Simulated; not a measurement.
# Au8C2Te2Na2, a composed functional: a self-consistent calculation at fixed positions

Program: an electronic-structure code (development build), plane waves with its own PAW datasets. The cell is a stack of two films. It was generated, and needn't be a real material.

## Input

Lengths are in Å, energies in eV and positions fractional. Keys for the starting density, mixing and convergence are left out.

```yaml
crystal:
  lattice:
    - [4.956536, -0.082671, -0.02459]
    - [-0.137312, 8.190374, 0.156951]
    - [-0.038861, 0.149337, 7.861205]
  atoms:
    - { symbol: Au, position: [0.835383, 0.278003, 0.05767] }
    - { symbol: Au, position: [0.838323, 0.980971, 0.30894] }
    - { symbol: Au, position: [0.340064, 0.13743, 0.208676] }
    - { symbol: Au, position: [0.181561, 0.774461, 0.059711] }
    - { symbol: Au, position: [0.674598, 0.625214, 0.201435] }
    - { symbol: Au, position: [0.185763, 0.464039, 0.337018] }
    - { symbol: C, position: [0.990734, 0.525291, 0.084984] }
    - { symbol: C, position: [0.989903, 0.014563, 0.067566] }
    - { symbol: Te, position: [0.911624, 0.451464, 0.704737] }
    - { symbol: Te, position: [0.409338, 0.946274, 0.857571] }
    - { symbol: Au, position: [0.894136, 0.959328, 0.706702] }
    - { symbol: Au, position: [0.427615, 0.445494, 0.870369] }
    - { symbol: Na, position: [0.410426, 0.696405, 0.548749] }
    - { symbol: Na, position: [0.419113, 0.208817, 0.548719] }
kpoints:
  mp_grid: { grid: [4, 3, 3], shift: [0.5, 0.5, 0.0] }
magnetization:
  spin_polarized: false
scf:
  occupations: { method: methfessel_paxton, width: 0.0386 }
  lower_state_search: "off"
hamiltonian:
  pseudopotentials: { kind: paw }
  xc: { exchange: r2scan, correlation: pbesol }
basis:
  ecutwfc: 500
```

## Result

- Free energy: -122904.6743 eV per cell, -8778.9053 eV per atom (its zero depends on the PAW datasets)
- Energy extrapolated to zero smearing: -122904.6743 eV per cell
- Valence electrons: 210
- k-points at the start of the run: 18
- Spin: not polarised

Electrons near each atom are the smooth valence density's integral over a sphere (radii in Å: Au 1.40, C 1.06, Te 1.40, Na 1.40). The spheres may overlap, only waves up to 11 Å⁻¹ are summed, and the values aren't ionic charges.

| Atom | Electrons |
|---|---|
| Au 1 | 17.82 |
| Au 2 | 17.84 |
| Au 3 | 17.81 |
| Au 4 | 18.05 |
| Au 5 | 17.86 |
| Au 6 | 17.80 |
| C 7 | 3.59 |
| C 8 | 3.53 |
| Te 9 | 14.05 |
| Te 10 | 14.29 |
| Au 11 | 17.77 |
| Au 12 | 17.74 |
| Na 13 | 8.25 |
| Na 14 | 8.27 |

Long-wave Fourier components of the smooth valence density, as its integral over the cell times exp(-iG·r), in electrons:

| h k l | d, Å | Re | Im |
|---|---|---|---|
| 0 1 0 | 8.182 | -1.36 | -3.72 |
| 0 0 1 | 7.857 | 29.8 | -21.0 |
| 0 1 1 | 5.778 | -2.76 | 1.93 |
| 0 1 -1 | 5.563 | 0.26 | -0.26 |
| 1 0 0 | 4.954 | 4.93 | -5.95 |
| 1 -1 0 | 4.302 | 4.25 | 6.27 |
| 1 0 -1 | 4.208 | 1.42 | 3.62 |
| 1 1 0 | 4.177 | 8.39 | 8.42 |
| 1 0 1 | 4.174 | -3.54 | -8.45 |
| 0 2 0 | 4.091 | 33.4 | 10.8 |
| 0 0 2 | 3.928 | -29.9 | -13.1 |
| 1 -1 -1 | 3.818 | -19.4 | -9.73 |
| 1 -1 1 | 3.730 | -15.3 | -29.2 |
| 1 1 1 | 3.706 | 22.9 | -5.90 |

This state isn't known to be the ground state.
